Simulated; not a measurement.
# PtClOH, HSE06: a self-consistent calculation at fixed positions

Program: an electronic-structure code (development build), plane waves with its own PAW datasets. The system is an isolated atom, molecule or cluster in a periodic box.

## Input

Lengths are in Å, energies in eV and positions fractional. Keys for the starting density, mixing and convergence are left out.

```yaml
crystal:
  lattice:
    - [11.595491, 0.0, 0.0]
    - [0.0, 11.769359, 0.0]
    - [0.0, 0.0, 10.844107]
  atoms:
    - { symbol: Pt, position: [0.474640708, 0.498953976, 0.489754638] }
    - { symbol: Cl, position: [0.366021093, 0.639386111, 0.608617474] }
    - { symbol: O, position: [0.572120106, 0.389993024, 0.391382526] }
    - { symbol: H, position: [0.633978907, 0.360613889, 0.443633657] }
kpoints:
  mp_grid: { grid: [1, 1, 1], shift: [0, 0, 0] }
magnetization:
  spin_polarized: false
scf:
  occupations: { method: gaussian, width: 0.0313 }
hamiltonian:
  pseudopotentials: { kind: paw }
  xc: hse06
total_charge: 1
basis:
  ecutwfc: 420
```

## Result

- Free energy: -14175.8742 eV per cell, -3543.9685 eV per atom (its zero depends on the PAW datasets)
- Valence electrons: 31
- k-points at the start of the run: 1
- Spin: not polarised

Electrons near each atom are the smooth valence density's integral over a sphere (radii in Å: Pt 1.40, Cl 1.28, O 0.95, H 0.66). The spheres may overlap, only waves up to 11 Å⁻¹ are summed, and the values aren't ionic charges.

| Atom | Electrons |
|---|---|
| Pt 1 | 16.38 |
| Cl 2 | 5.94 |
| O 3 | 5.66 |
| H 4 | 1.01 |

Long-wave Fourier components of the smooth valence density, as its integral over the cell times exp(-iG·r), in electrons:

| h k l | d, Å | Re | Im |
|---|---|---|---|
| 0 1 0 | 11.769 | -26.0 | 0.57 |
| 1 0 0 | 11.595 | -26.7 | -4.38 |
| 0 0 1 | 10.844 | -26.9 | -1.00 |
| 1 1 0 | 8.260 | 28.6 | 3.87 |
| 1 -1 0 | 8.260 | 17.4 | 2.62 |
| 0 1 1 | 7.975 | 17.5 | 1.24 |
| 0 1 -1 | 7.975 | 28.6 | -1.75 |
| 1 0 1 | 7.920 | 28.1 | 5.58 |
| 1 0 -1 | 7.920 | 19.0 | 1.83 |
| 1 1 1 | 6.571 | -23.7 | -4.48 |
| 1 1 -1 | 6.571 | -26.0 | -2.49 |
| 1 -1 1 | 6.571 | -23.5 | -5.21 |
| 1 -1 -1 | 6.571 | -9.29 | 0.63 |
| 0 2 0 | 5.885 | 15.1 | 0.69 |

This state isn't known to be the ground state.
